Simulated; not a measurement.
# CdAg, a composed functional: a self-consistent calculation at fixed positions

Program: an electronic-structure code (development build), plane waves with its own PAW datasets. The cell is a crystal's, with a point defect. It was generated, and needn't be a real material.

## Input

Lengths are in Å, energies in eV and positions fractional. Keys for the starting density, mixing and convergence are left out.

```yaml
crystal:
  lattice:
    - [3.383819, -0.019045, -0.023409]
    - [-0.019045, 3.449417, -0.009524]
    - [-0.023409, -0.009524, 3.373539]
  atoms:
    - { symbol: Cd, position: [0.005279, 0.990613, 0.010578] }
    - { symbol: Ag, position: [0.509508, 0.570091, 0.469405] }
kpoints:
  mp_grid: { grid: [3, 3, 3], shift: [0, 0, 0] }
magnetization:
  spin_polarized: false
scf:
  occupations: { method: cold, width: 0.0582 }
hamiltonian:
  pseudopotentials: { kind: paw }
  xc: { preset: r2scan0, exx: 0.13 }
basis:
  ecutwfc: 500
```

## Result

The hybrid ran on the mesh above. Its free energy and density were then corrected to a 5×5×5 mesh, by adding the change that an r2SCAN run showed between the two meshes.

- Free energy: -15871.6166 eV per cell, -7935.8083 eV per atom (its zero depends on the PAW datasets)
- Valence electrons: 39
- k-points at the start of the run: 14
- Spin: not polarised

Electrons near each atom are the smooth valence density's integral over a sphere (radii in Å: Cd 1.40, Ag 1.40). The spheres may overlap, only waves up to 11 Å⁻¹ are summed, and the values aren't ionic charges.

| Atom | Electrons |
|---|---|
| Cd 1 | 18.75 |
| Ag 2 | 18.09 |

Long-wave Fourier components of the smooth valence density, as its integral over the cell times exp(-iG·r), in electrons:

| h k l | d, Å | Re | Im |
|---|---|---|---|
| 0 1 0 | 3.449 | 2.10 | 6.80 |
| 1 0 0 | 3.383 | 0.81 | 0.34 |
| 0 0 1 | 3.373 | 1.02 | -3.59 |
| 1 -1 0 | 2.429 | 21.1 | 2.87 |
| 0 1 -1 | 2.419 | 19.7 | -4.78 |
| 1 0 -1 | 2.406 | 21.4 | -2.22 |
| 0 1 1 | 2.405 | 21.3 | -2.64 |
| 1 1 0 | 2.402 | 20.4 | -4.70 |
| 1 0 1 | 2.372 | 21.2 | 0.25 |
| 1 -1 -1 | 1.977 | 1.03 | -1.78 |
| 1 1 -1 | 1.970 | 2.74 | 6.08 |
| 1 -1 1 | 1.966 | 2.08 | -5.88 |
| 1 1 1 | 1.944 | 1.26 | 2.08 |
| 0 2 0 | 1.725 | 11.7 | -4.25 |

This state isn't known to be the ground state.
